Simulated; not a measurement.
# Mn2Br4, PBE +U: a self-consistent calculation at fixed positions

Program: an electronic-structure code (development build), plane waves with its own PAW datasets. The cell is a known structure type with other elements put in, at an estimated volume. It was generated, and needn't be a real material.

## Input

Lengths are in Å, energies in eV and positions fractional. Keys for the starting density, mixing and convergence are left out.

```yaml
crystal:
  lattice:
    - [1.87591425, 1.08306201, 6.17210114]
    - [-1.87591425, 3.24917603, 0.0]
    - [1.87591425, 5.41529005, -6.17210114]
  atoms:
    - { symbol: Mn, position: [0.0, 0.0, 0.0], spin: 4.5, spin_axis: [1.0, 0.0, 0.0] }
    - { symbol: Mn, position: [0.5, 0.0, 0.5], spin: 4.5, spin_axis: [-0.5, 0.86602, 0.0] }
    - { symbol: Br, position: [0.01, 0.255, 0.245] }
    - { symbol: Br, position: [0.51, 0.255, 0.745] }
    - { symbol: Br, position: [0.49, 0.745, 0.255] }
    - { symbol: Br, position: [0.99, 0.745, 0.755] }
kpoints:
  mp_grid: { grid: [4, 6, 3], shift: [0.5, 0.0, 0.5] }
magnetization:
  noncollinear: true
  spin_orbit: false
scf:
  occupations: { method: fermi_dirac }
hamiltonian:
  pseudopotentials: { kind: paw }
  xc: pbe
  hubbard:
    projectors: all-electron-ortho-atomic
    sites: [{ species: Mn, l: d, u_eff: 1.37 }]
total_charge: -1
basis:
  ecutwfc: 420
```

## Result

- Free energy: -18926.3830 eV per cell, -3154.3972 eV per atom (its zero depends on the PAW datasets)
- Energy extrapolated to zero smearing: -18926.3364 eV per cell
- Valence electrons: 59
- k-points at the start of the run: 36
- Spin: spinor wavefunctions
- Total spin moment of the cell: about (4.5, 7.8, 0.0) μB

Electrons near each atom are the smooth valence density's integral over a sphere (radii in Å: Mn 1.40, Br 1.40). The spheres may overlap, only waves up to 11 Å⁻¹ are summed, and the values aren't ionic charges. The spin moments are the program's own, under a smooth weight round each atom that overlaps its neighbours', so an atom can show some of a neighbour's spin and they needn't add up to the total.

| Atom | Electrons | Spin moment (x, y, z), μB |
|---|---|---|
| Mn 1 | 14.21 | 1.91, 3.30, 0.00 |
| Mn 2 | 14.21 | 1.88, 3.32, 0.00 |
| Br 3 | 6.25 | 0.05, 0.09, 0.00 |
| Br 4 | 6.25 | 0.05, 0.09, 0.00 |
| Br 5 | 6.25 | 0.05, 0.09, 0.00 |
| Br 6 | 6.25 | 0.05, 0.09, 0.00 |

Eigenvalues of the Hubbard occupation matrices (spin and orbital together):

- Mn 1 3d: 0.09 0.10 0.11 0.13 0.31 0.99 0.99 0.99 0.99 0.99
- Mn 2 3d: 0.09 0.10 0.11 0.13 0.30 0.99 0.99 0.99 0.99 0.99

Long-wave Fourier components of the smooth valence density, as its integral over the cell times exp(-iG·r), in electrons:

| h k l | d, Å | Re | Im |
|---|---|---|---|
| 1 0 -1 | 6.172 | 29.1 | 0.00 |
| 0 1 0 | 3.200 | 21.1 | 0.00 |
| 1 0 1 | 3.200 | 21.1 | 0.00 |
| 0 1 2 | 3.200 | 21.1 | 0.00 |
| 2 0 -2 | 3.086 | 9.28 | 0.00 |
| 0 0 2 | 3.066 | 9.12 | 0.00 |
| 1 -1 -1 | 3.066 | 9.06 | 0.00 |
| 1 1 1 | 3.066 | 9.06 | 0.00 |
| 1 1 -1 | 2.659 | 28.1 | 0.00 |
| 2 0 0 | 2.659 | 28.0 | 0.00 |
| 1 -1 -3 | 2.659 | 28.1 | 0.00 |
| 2 1 0 | 2.442 | 17.0 | 0.00 |
| 1 0 -3 | 2.442 | 17.0 | 0.00 |
| 2 -1 -2 | 2.442 | 16.9 | 0.00 |

This state isn't known to be the ground state.
